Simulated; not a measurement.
# InSmAg2, PBE: a self-consistent calculation at fixed positions

Program: an electronic-structure code (development build), plane waves with its own PAW datasets. The cell is disordered. It was generated, and needn't be a real material.

## Input

Lengths are in Å, energies in eV and positions fractional. Keys for the starting density, mixing and convergence are left out.

```yaml
crystal:
  lattice:
    - [3.810142, 0.093743, -0.228539]
    - [0.457154, 4.935852, 0.451655]
    - [0.686134, 0.743423, 4.701996]
  atoms:
    - { symbol: In, position: [0.235068, 0.367176, 0.948845] }
    - { symbol: Sm, position: [0.692645, 0.841567, 0.974709] }
    - { symbol: Ag, position: [0.151429, 0.761141, 0.46482] }
    - { symbol: Ag, position: [0.850396, 0.284472, 0.444718] }
kpoints:
  mp_grid: { grid: [5, 4, 4], shift: [0.0, 0.0, 0.0] }
magnetization:
  spin_polarized: false
scf:
  occupations: { method: cold, width: 0.0344 }
  lower_state_search: "off"
hamiltonian:
  pseudopotentials: { kind: paw }
  xc: pbe
basis:
  ecutwfc: 420
```

## Result

- Free energy: -29018.1533 eV per cell, -7254.5383 eV per atom (its zero depends on the PAW datasets)
- Energy extrapolated to zero smearing: -29018.1535 eV per cell
- Valence electrons: 67
- k-points at the start of the run: 42
- Spin: not polarised

Electrons near each atom are the smooth valence density's integral over a sphere (radii in Å: In 1.40, Sm 1.40, Ag 1.40). The spheres may overlap, only waves up to 11 Å⁻¹ are summed, and the values aren't ionic charges.

| Atom | Electrons |
|---|---|
| In 1 | 11.66 |
| Sm 2 | 13.81 |
| Ag 3 | 18.20 |
| Ag 4 | 18.12 |

Long-wave Fourier components of the smooth valence density, as its integral over the cell times exp(-iG·r), in electrons:

| h k l | d, Å | Re | Im |
|---|---|---|---|
| 0 1 0 | 4.793 | -2.61 | 2.90 |
| 0 0 1 | 4.642 | -8.97 | -3.79 |
| 0 1 1 | 3.844 | 0.89 | 1.45 |
| 1 0 0 | 3.788 | 14.2 | 0.72 |
| 1 1 0 | 3.114 | 4.64 | 3.67 |
| 1 0 1 | 3.028 | -14.3 | -3.15 |
| 0 1 -1 | 2.985 | 2.33 | 1.32 |
| 1 1 1 | 2.884 | -34.7 | 0.14 |
| 1 0 -1 | 2.849 | -18.1 | 5.45 |
| 1 -1 0 | 2.847 | -10.7 | 9.02 |
| 1 -1 -1 | 2.544 | 28.4 | 5.60 |
| 0 2 0 | 2.396 | -23.0 | 17.8 |
| 0 2 1 | 2.384 | 14.4 | 10.9 |
| 1 1 -1 | 2.364 | -22.9 | 13.4 |

This state isn't known to be the ground state.
